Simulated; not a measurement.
# Sr2SbMnO6, LDA: a self-consistent calculation at fixed positions

Program: an electronic-structure code (development build), plane waves with its own PAW datasets. The cell is strained, with displaced atoms. It was generated, and needn't be a real material.

## Input

Lengths are in Å, energies in eV and positions fractional. Keys for the starting density, mixing and convergence are left out.

```yaml
crystal:
  lattice:
    - [-0.00467, 5.554039, 0.003844]
    - [5.563329, -0.00467, 0.007699]
    - [2.77373, 2.771888, -4.030389]
  atoms:
    - { symbol: Sr, position: [0.263781, 0.764205, 0.482387] }
    - { symbol: Sr, position: [0.746892, 0.234294, 0.499214] }
    - { symbol: Sb, position: [0.973011, 0.976676, 0.020349] }
    - { symbol: Mn, position: [0.524015, 0.492999, 0.979626] }
    - { symbol: O, position: [0.774704, 0.770357, 0.474795] }
    - { symbol: O, position: [0.248984, 0.254212, 0.524815] }
    - { symbol: O, position: [0.302134, 0.277816, 0.928671] }
    - { symbol: O, position: [0.269945, 0.787882, 0.940346] }
    - { symbol: O, position: [0.773369, 0.760245, 0.970779] }
    - { symbol: O, position: [0.802057, 0.236247, 0.923444] }
kpoints:
  mp_grid: { grid: [4, 4, 5], shift: [0.0, 0.0, 0.0] }
magnetization:
  spin_polarized: true
scf:
  occupations: { method: fermi_dirac, width: 0.0155 }
hamiltonian:
  pseudopotentials: { kind: paw }
  xc: lda
basis:
  ecutwfc: 420
```

## Result

- Free energy: -20402.0511 eV per cell, -2040.2051 eV per atom (its zero depends on the PAW datasets)
- Energy extrapolated to zero smearing: -20402.0504 eV per cell
- Valence electrons: 86
- k-points at the start of the run: 42
- Spin: collinear
- Total spin moment of the cell: about 4.0 μB

Electrons near each atom are the smooth valence density's integral over a sphere (radii in Å: Sr 1.40, Sb 1.40, Mn 1.40, O 0.95). The spheres may overlap, only waves up to 11 Å⁻¹ are summed, and the values aren't ionic charges. The spin moments are the program's own, from other spheres that don't overlap.

| Atom | Electrons | Spin moment, μB |
|---|---|---|
| Sr 1 | 8.04 | 0.00 |
| Sr 2 | 8.07 | 0.00 |
| Sb 3 | 14.95 | 0.01 |
| Mn 4 | 14.66 | 3.18 |
| O 5 | 5.78 | 0.04 |
| O 6 | 5.66 | 0.02 |
| O 7 | 5.65 | 0.04 |
| O 8 | 5.70 | 0.02 |
| O 9 | 5.80 | 0.04 |
| O 10 | 5.86 | 0.03 |

Long-wave Fourier components of the smooth valence density, as the integral over the cell of the density times exp(-iG·r), in electrons:

| h k l | d, Å | Re | Im |
|---|---|---|---|
| 0 1 0 | 4.587 | 1.81 | 0.95 |
| 1 0 0 | 4.579 | -0.84 | 3.58 |
| 0 1 1 | 4.575 | 2.70 | -0.96 |
| 1 0 1 | 4.573 | 0.71 | 0.84 |
| 0 0 1 | 4.036 | 18.8 | 6.97 |
| 1 -1 0 | 3.934 | 20.5 | -1.25 |
| 1 1 1 | 3.927 | 19.9 | 2.03 |
| 1 1 0 | 2.819 | 17.9 | 3.10 |
| 1 -1 1 | 2.818 | 18.3 | -2.09 |
| 1 -1 -1 | 2.816 | 18.4 | -1.74 |
| 1 1 2 | 2.811 | 17.1 | 6.11 |
| 0 2 1 | 2.782 | 18.2 | -0.12 |
| 2 0 1 | 2.777 | 17.6 | 0.27 |
| 0 1 -1 | 2.425 | -4.95 | 3.09 |

This state isn't known to be the ground state.
